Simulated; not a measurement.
# Tl3Y, a composed functional: a self-consistent calculation at fixed positions

Program: an electronic-structure code (development build), plane waves with its own PAW datasets. The cell is a known structure type with other elements put in, then strained and with its atoms displaced. It was generated, and needn't be a real material.

## Input

Lengths are in Å, energies in eV and positions fractional. Keys for the starting density, mixing and convergence are left out.

```yaml
crystal:
  lattice:
    - [4.758156, 0.010104, 0.050319]
    - [0.010104, 4.687845, 0.032163]
    - [0.050319, 0.032163, 4.72654]
  atoms:
    - { symbol: Tl, position: [0.994304, 0.459591, 0.523296] }
    - { symbol: Tl, position: [0.429983, 0.984443, 0.479472] }
    - { symbol: Tl, position: [0.503064, 0.534481, 0.991587] }
    - { symbol: "Y", position: [0.054987, 0.015061, 0.949972] }
kpoints:
  mp_grid: { grid: [4, 4, 4], shift: [0.5, 0.5, 0.0] }
magnetization:
  spin_polarized: false
scf:
  occupations: { method: fermi_dirac }
  lower_state_search: "off"
hamiltonian:
  pseudopotentials: { kind: paw }
  xc: { exchange: r2scan, correlation: pbesol }
basis:
  ecutwfc: 500
```

## Result

- Free energy: -38285.8579 eV per cell, -9571.4645 eV per atom (its zero depends on the PAW datasets)
- Energy extrapolated to zero smearing: -38285.8268 eV per cell
- Valence electrons: 50
- k-points at the start of the run: 32
- Spin: not polarised

Electrons near each atom are the smooth valence density's integral over a sphere (radii in Å: Tl 1.40, Y 1.40). The spheres may overlap, only waves up to 11 Å⁻¹ are summed, and the values aren't ionic charges.

| Atom | Electrons |
|---|---|
| Tl 1 | 11.39 |
| Tl 2 | 11.42 |
| Tl 3 | 11.37 |
| Y 4 | 8.90 |

Long-wave Fourier components of the smooth valence density, as its integral over the cell times exp(-iG·r), in electrons:

| h k l | d, Å | Re | Im |
|---|---|---|---|
| 1 0 0 | 4.757 | -1.65 | -6.32 |
| 0 0 1 | 4.725 | -2.30 | 3.11 |
| 0 1 0 | 4.688 | -1.64 | -0.14 |
| 1 0 1 | 3.389 | -3.14 | 4.60 |
| 0 1 1 | 3.351 | -1.83 | 1.65 |
| 1 1 0 | 3.346 | -1.30 | -10.5 |
| 1 -1 0 | 3.332 | -1.66 | -0.89 |
| 1 0 -1 | 3.318 | -3.45 | -2.09 |
| 0 1 -1 | 3.305 | -2.77 | 2.94 |
| 1 1 1 | 2.763 | 22.0 | 3.05 |
| 1 -1 1 | 2.730 | 21.9 | 2.42 |
| 1 -1 -1 | 2.717 | 22.1 | -0.70 |
| 1 1 -1 | 2.700 | 20.3 | 0.17 |
| 2 0 0 | 2.379 | 16.4 | 1.69 |

This state isn't known to be the ground state.
